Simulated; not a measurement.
# Ir3CoTe4, r2SCAN: a self-consistent calculation at fixed positions

Program: an electronic-structure code (development build), plane waves with its own PAW datasets. The cell is a crystal's, with a point defect. It was generated, and needn't be a real material.

## Input

Lengths are in Å, energies in eV and positions fractional. Keys for the starting density, mixing and convergence are left out.

```yaml
crystal:
  lattice:
    - [6.187064, 0.001629, 0.008207]
    - [0.001012, 3.841047, -0.001721]
    - [0.009059, -0.003058, 6.85541]
  atoms:
    - { symbol: Ir, position: [0.045839, 0.269476, 0.18884] }
    - { symbol: Ir, position: [0.439462, 0.767863, 0.739722] }
    - { symbol: Co, position: [0.492638, 0.195615, 0.256841] }
    - { symbol: Ir, position: [0.987649, 0.757359, 0.778857] }
    - { symbol: Te, position: [0.195772, 0.262216, 0.543185] }
    - { symbol: Te, position: [0.272314, 0.781927, 0.109015] }
    - { symbol: Te, position: [0.701205, 0.242061, 0.942856] }
    - { symbol: Te, position: [0.812496, 0.709799, 0.419434] }
kpoints:
  mp_grid: { grid: [3, 5, 3], shift: [0.0, 0.0, 0.5] }
magnetization:
  spin_polarized: false
scf:
  occupations: { method: fermi_dirac }
  lower_state_search: "off"
hamiltonian:
  pseudopotentials: { kind: paw }
  xc: r2scan
basis:
  ecutwfc: 500
```

## Result

- Free energy: -68953.2434 eV per cell, -8619.1554 eV per atom (its zero depends on the PAW datasets)
- Energy extrapolated to zero smearing: -68953.1504 eV per cell
- Valence electrons: 132
- k-points at the start of the run: 23
- Spin: not polarised

Electrons near each atom are the smooth valence density's integral over a sphere (radii in Å: Ir 1.40, Co 1.39, Te 1.40). The spheres may overlap, only waves up to 11 Å⁻¹ are summed, and the values aren't ionic charges.

| Atom | Electrons |
|---|---|
| Ir 1 | 16.35 |
| Ir 2 | 15.87 |
| Co 3 | 16.76 |
| Ir 4 | 15.92 |
| Te 5 | 14.21 |
| Te 6 | 14.51 |
| Te 7 | 14.18 |
| Te 8 | 14.12 |

Long-wave Fourier components of the smooth valence density, as its integral over the cell times exp(-iG·r), in electrons:

| h k l | d, Å | Re | Im |
|---|---|---|---|
| 0 0 1 | 6.855 | 5.00 | -6.85 |
| 1 0 0 | 6.187 | 3.32 | -10.1 |
| 1 0 1 | 4.599 | -7.71 | 4.02 |
| 1 0 -1 | 4.587 | -0.81 | -0.39 |
| 0 1 0 | 3.841 | 4.32 | -1.68 |
| 0 0 2 | 3.428 | -18.9 | -4.04 |
| 0 1 -1 | 3.352 | 31.3 | -1.39 |
| 0 1 1 | 3.350 | -22.6 | -4.56 |
| 1 1 0 | 3.264 | -7.61 | 1.59 |
| 1 -1 0 | 3.263 | -8.32 | -8.25 |
| 2 0 0 | 3.094 | 7.88 | 2.24 |
| 1 0 2 | 3.002 | -21.8 | 5.38 |
| 1 0 -2 | 2.995 | 37.1 | 9.70 |
| 1 -1 1 | 2.948 | -33.9 | 0.50 |

This state isn't known to be the ground state.
